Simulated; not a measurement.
# SnCsCl3, PBEsol: a self-consistent calculation at fixed positions

Program: an electronic-structure code (development build), plane waves with its own PAW datasets. The cell is strained, with displaced atoms. It was generated, and needn't be a real material.

## Input

Lengths are in Å, energies in eV and positions fractional. Keys for the starting density, mixing and convergence are left out.

```yaml
crystal:
  lattice:
    - [5.385812, -0.069215, -0.119348]
    - [-0.069215, 5.488045, -0.109393]
    - [-0.119348, -0.109393, 5.395518]
  atoms:
    - { symbol: Sn, position: [0.489158, 0.509448, 0.508365] }
    - { symbol: Cs, position: [0.039539, 0.996307, 0.990582] }
    - { symbol: Cl, position: [0.492297, 0.497064, 0.00665] }
    - { symbol: Cl, position: [0.999627, 0.47867, 0.511122] }
    - { symbol: Cl, position: [0.477422, 0.018829, 0.530865] }
kpoints:
  mp_grid: { grid: [4, 4, 4], shift: [0.5, 0.0, 0.5] }
magnetization:
  spin_polarized: false
scf:
  occupations: { method: fermi_dirac }
  lower_state_search: "off"
hamiltonian:
  pseudopotentials: { kind: paw }
  xc: pbesol
basis:
  ecutwfc: 420
```

## Result

- Free energy: -14725.1260 eV per cell, -2945.0252 eV per atom (its zero depends on the PAW datasets)
- Energy extrapolated to zero smearing: -14725.1259 eV per cell
- Valence electrons: 44
- k-points at the start of the run: 32
- Spin: not polarised

Electrons near each atom are the smooth valence density's integral over a sphere (radii in Å: Sn 1.40, Cs 1.40, Cl 1.28). The spheres may overlap, only waves up to 11 Å⁻¹ are summed, and the values aren't ionic charges.

| Atom | Electrons |
|---|---|
| Sn 1 | 12.08 |
| Cs 2 | 6.67 |
| Cl 3 | 6.20 |
| Cl 4 | 6.20 |
| Cl 5 | 6.20 |

Long-wave Fourier components of the smooth valence density, as the integral over the cell of the density times exp(-iG·r), in electrons:

| h k l | d, Å | Re | Im |
|---|---|---|---|
| 0 1 0 | 5.483 | -11.0 | -0.74 |
| 0 0 1 | 5.388 | -10.8 | 2.23 |
| 1 0 0 | 5.380 | -11.1 | -3.35 |
| 0 1 -1 | 3.925 | 9.47 | 0.07 |
| 1 0 -1 | 3.896 | 9.00 | 0.57 |
| 1 -1 0 | 3.893 | 9.45 | -0.43 |
| 1 1 0 | 3.790 | 9.23 | -1.35 |
| 0 1 1 | 3.767 | 9.41 | 1.10 |
| 1 0 1 | 3.724 | 9.13 | -0.62 |
| 1 1 -1 | 3.192 | 6.02 | 0.58 |
| 1 -1 -1 | 3.161 | 5.74 | -0.89 |
| 1 -1 1 | 3.150 | 6.00 | -1.87 |
| 1 1 1 | 3.016 | 5.39 | -0.40 |
| 0 2 0 | 2.742 | 18.8 | -0.62 |

This state isn't known to be the ground state.
